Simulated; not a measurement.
# Ni3Se2, PBE with spin-orbit coupling: a self-consistent calculation at fixed positions

Program: an electronic-structure code (development build), plane waves with its own PAW datasets. The cell is strained, with displaced atoms. It was generated, and needn't be a real material.

## Input

Lengths are in Å, energies in eV and positions fractional. Keys for the starting density, mixing and convergence are left out.

```yaml
crystal:
  lattice:
    - [4.233674, -0.126132, 0.093027]
    - [-0.157161, 4.337118, 0.006836]
    - [0.062921, -0.023577, 4.240544]
  atoms:
    - { symbol: Ni, position: [0.995011, 0.24051, 0.74485], spin: 2, spin_axis: [0.01484, -0.00556, 0.99987] }
    - { symbol: Ni, position: [0.741556, 0.001093, 0.256297], spin: 2, spin_axis: [0.01484, -0.00556, 0.99987] }
    - { symbol: Ni, position: [0.261377, 0.756721, 0.012548], spin: 2, spin_axis: [0.01484, -0.00556, 0.99987] }
    - { symbol: Se, position: [0.284999, 0.277164, 0.244484] }
    - { symbol: Se, position: [0.738489, 0.751717, 0.748049] }
kpoints:
  mp_grid: { grid: [4, 4, 4], shift: [0.5, 0.5, 0.5] }
magnetization:
  noncollinear: true
  spin_orbit: true
scf:
  occupations: { method: fermi_dirac }
hamiltonian:
  pseudopotentials: { kind: paw_fr }
  xc: pbe
basis:
  ecutwfc: 420
```

## Result

- Free energy: -28459.6681 eV per cell, -5691.9336 eV per atom (its zero depends on the PAW datasets)
- Energy extrapolated to zero smearing: -28459.6217 eV per cell
- Valence electrons: 86
- k-points at the start of the run: 64
- Spin: spinor wavefunctions, with every site's spin moment under 0.01 μB

Electrons near each atom are the smooth valence density's integral over a sphere (radii in Å: Ni 1.38, Se 1.40). The spheres may overlap, only waves up to 11 Å⁻¹ are summed, and the values aren't ionic charges.

| Atom | Electrons |
|---|---|
| Ni 1 | 17.80 |
| Ni 2 | 17.90 |
| Ni 3 | 17.88 |
| Se 4 | 15.27 |
| Se 5 | 15.35 |

Long-wave Fourier components of the smooth valence density, as its integral over the cell times exp(-iG·r), in electrons:

| h k l | d, Å | Re | Im |
|---|---|---|---|
| 0 1 0 | 4.330 | 15.1 | 0.09 |
| 0 0 1 | 4.238 | 14.6 | -1.21 |
| 1 0 0 | 4.224 | 9.75 | 0.79 |
| 1 -1 0 | 3.129 | 7.85 | 28.5 |
| 1 0 1 | 3.049 | -10.9 | 1.42 |
| 0 1 -1 | 3.032 | 6.94 | 24.5 |
| 0 1 1 | 3.026 | -7.05 | 2.65 |
| 1 0 -1 | 2.938 | 7.64 | -30.2 |
| 1 1 0 | 2.929 | -6.52 | 1.90 |
| 1 -1 1 | 2.552 | -13.4 | 1.56 |
| 1 -1 -1 | 2.483 | -10.7 | -2.58 |
| 1 1 1 | 2.437 | 39.9 | -1.29 |
| 1 1 -1 | 2.383 | -16.1 | -1.37 |
| 0 2 0 | 2.165 | -27.3 | 2.41 |

This state isn't known to be the ground state.
